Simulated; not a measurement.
# O7Mo2P2, PBEsol: a self-consistent calculation at fixed positions

Program: an electronic-structure code (development build), plane waves with its own PAW datasets. The cell is a known structure type with other elements put in, at an estimated volume. It was generated, and needn't be a real material.

## Input

Lengths are in Å, energies in eV and positions fractional. Keys for the starting density, mixing and convergence are left out.

```yaml
crystal:
  lattice:
    - [3.21323475, 4.0994734, 0.0]
    - [3.21323475, -4.0994734, 0.0]
    - [1.08643951, 0.0, -4.33168743]
  atoms:
    - { symbol: O, position: [0.0, 0.0, 0.0] }
    - { symbol: O, position: [0.388, 0.078, 0.29] }
    - { symbol: O, position: [0.922, 0.612, 0.71] }
    - { symbol: O, position: [0.612, 0.922, 0.71] }
    - { symbol: O, position: [0.078, 0.388, 0.29] }
    - { symbol: Mo, position: [0.306, 0.694, 0.5] }
    - { symbol: Mo, position: [0.694, 0.306, 0.5] }
    - { symbol: P, position: [0.217, 0.217, 0.105] }
    - { symbol: P, position: [0.783, 0.783, 0.895] }
    - { symbol: O, position: [0.405, 0.405, 0.778] }
    - { symbol: O, position: [0.595, 0.595, 0.222] }
kpoints:
  mp_grid: { grid: [4, 4, 4], shift: [0.5, 0.5, 0.0] }
magnetization:
  spin_polarized: false
scf:
  occupations: { method: fermi_dirac }
  lower_state_search: "off"
hamiltonian:
  pseudopotentials: { kind: paw }
  xc: pbesol
basis:
  ecutwfc: 420
```

## Result

- Free energy: -15195.9069 eV per cell, -1381.4461 eV per atom (its zero depends on the PAW datasets)
- Energy extrapolated to zero smearing: -15195.7431 eV per cell
- Valence electrons: 80
- k-points at the start of the run: 22
- Spin: not polarised

Electrons near each atom are the smooth valence density's integral over a sphere (radii in Å: O 0.95, Mo 1.40, P 1.39). The spheres may overlap, only waves up to 11 Å⁻¹ are summed, and the values aren't ionic charges.

| Atom | Electrons |
|---|---|
| O 1 | 6.04 |
| O 2 | 5.97 |
| O 3 | 5.97 |
| O 4 | 5.97 |
| O 5 | 5.97 |
| Mo 6 | 13.27 |
| Mo 7 | 13.27 |
| P 8 | 9.09 |
| P 9 | 9.09 |
| O 10 | 5.90 |
| O 11 | 5.90 |

Long-wave Fourier components of the smooth valence density, as its integral over the cell times exp(-iG·r), in electrons:

| h k l | d, Å | Re | Im |
|---|---|---|---|
| 0 1 0 | 4.962 | -8.58 | 0.00 |
| 1 0 0 | 4.962 | -8.58 | 0.00 |
| 0 0 1 | 4.332 | -14.2 | 0.00 |
| 1 -1 0 | 4.099 | -2.30 | 0.00 |
| 0 1 1 | 3.630 | 2.35 | 0.00 |
| 1 0 1 | 3.630 | 2.35 | 0.00 |
| 1 1 0 | 3.117 | 3.30 | 0.00 |
| 0 1 -1 | 2.989 | 15.1 | 0.00 |
| 1 0 -1 | 2.989 | 15.1 | 0.00 |
| 1 -1 1 | 2.978 | 21.5 | 0.00 |
| 1 -1 -1 | 2.978 | 21.5 | 0.00 |
| 1 1 1 | 2.884 | -20.0 | 0.00 |
| 1 -2 0 | 2.503 | 7.21 | 0.00 |
| 2 -1 0 | 2.503 | 7.21 | 0.00 |

This state isn't known to be the ground state.
